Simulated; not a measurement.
# Pb4Sb4O7Cl4, a composed functional: a self-consistent calculation at fixed positions

Program: an electronic-structure code (development build), plane waves with its own PAW datasets. The cell is a crystal's, with a point defect. It was generated, and needn't be a real material.

## Input

Lengths are in Å, energies in eV and positions fractional. Keys for the starting density, mixing and convergence are left out.

```yaml
crystal:
  lattice:
    - [5.579382, -0.14432, 0.020668]
    - [2.947392, -6.382688, 0.021164]
    - [-0.040193, 0.019274, -10.599665]
  atoms:
    - { symbol: Pb, position: [0.376914, 0.242266, 0.376457] }
    - { symbol: Pb, position: [0.381571, 0.230381, 0.872026] }
    - { symbol: Pb, position: [0.620031, 0.75923, 0.122846] }
    - { symbol: Pb, position: [0.622415, 0.763896, 0.624951] }
    - { symbol: Sb, position: [0.074888, 0.848148, 0.37209] }
    - { symbol: Sb, position: [0.081271, 0.837596, 0.870553] }
    - { symbol: Sb, position: [0.925774, 0.158235, 0.126645] }
    - { symbol: Sb, position: [0.919178, 0.158837, 0.622165] }
    - { symbol: O, position: [0.223173, 0.001932, 0.99834] }
    - { symbol: O, position: [0.214325, 0.999035, 0.500889] }
    - { symbol: O, position: [0.777548, 0.003635, 0.25199] }
    - { symbol: O, position: [0.774581, 0.007555, 0.001485] }
    - { symbol: O, position: [0.784715, 0.995275, 0.504346] }
    - { symbol: O, position: [0.219425, 0.001794, 0.2498] }
    - { symbol: O, position: [0.213183, 0.007114, 0.753752] }
    - { symbol: Cl, position: [0.742937, 0.507434, 0.371597] }
    - { symbol: Cl, position: [0.739749, 0.5197, 0.87485] }
    - { symbol: Cl, position: [0.256085, 0.496035, 0.127031] }
    - { symbol: Cl, position: [0.257304, 0.489737, 0.625471] }
kpoints:
  mp_grid: { grid: [4, 3, 2], shift: [0.5, 0.0, 0.0] }
magnetization:
  spin_polarized: false
scf:
  occupations: { method: fermi_dirac }
  lower_state_search: "off"
hamiltonian:
  pseudopotentials: { kind: paw }
  xc:
    exchange: { pbe: { weight: 1.0, kappa: 1.162, mu: 0.1027 } }
    correlation: pbesol
total_charge: -1
basis:
  ecutwfc: 420
```

## Result

- Free energy: -80571.8018 eV per cell, -4240.6211 eV per atom (its zero depends on the PAW datasets)
- Energy extrapolated to zero smearing: -80571.7307 eV per cell
- Valence electrons: 187
- k-points at the start of the run: 12
- Spin: not polarised

Electrons near each atom are the smooth valence density's integral over a sphere (radii in Å: Pb 1.40, Sb 1.40, O 0.95, Cl 1.28). The spheres may overlap, only waves up to 11 Å⁻¹ are summed, and the values aren't ionic charges.

| Atom | Electrons |
|---|---|
| Pb 1 | 11.82 |
| Pb 2 | 11.85 |
| Pb 3 | 11.82 |
| Pb 4 | 11.84 |
| Sb 5 | 13.48 |
| Sb 6 | 13.17 |
| Sb 7 | 13.42 |
| Sb 8 | 13.37 |
| O 9 | 5.68 |
| O 10 | 5.72 |
| O 11 | 5.72 |
| O 12 | 5.67 |
| O 13 | 5.71 |
| O 14 | 5.73 |
| O 15 | 5.69 |
| Cl 16 | 6.17 |
| Cl 17 | 6.17 |
| Cl 18 | 6.17 |
| Cl 19 | 6.17 |

Long-wave Fourier components of the smooth valence density, as its integral over the cell times exp(-iG·r), in electrons:

| h k l | d, Å | Re | Im |
|---|---|---|---|
| 0 0 1 | 10.599 | -0.38 | -5.54 |
| 0 1 0 | 6.304 | 47.1 | -0.18 |
| 0 1 -1 | 5.426 | 0.36 | 5.63 |
| 0 1 1 | 5.411 | -0.80 | -4.05 |
| 0 0 2 | 5.300 | 4.13 | 0.01 |
| 1 1 0 | 5.197 | 16.8 | -5.69 |
| 1 0 0 | 5.005 | 17.2 | -5.15 |
| 1 1 -1 | 4.681 | -5.23 | 0.97 |
| 1 1 1 | 4.651 | 3.54 | -3.09 |
| 1 0 -1 | 4.535 | -6.11 | 1.01 |
| 1 0 1 | 4.516 | 3.97 | -1.92 |
| 0 1 -2 | 4.063 | 4.35 | -0.72 |
| 0 1 2 | 4.050 | 5.47 | 0.21 |
| 1 1 -2 | 3.726 | 25.7 | 4.26 |

This state isn't known to be the ground state.
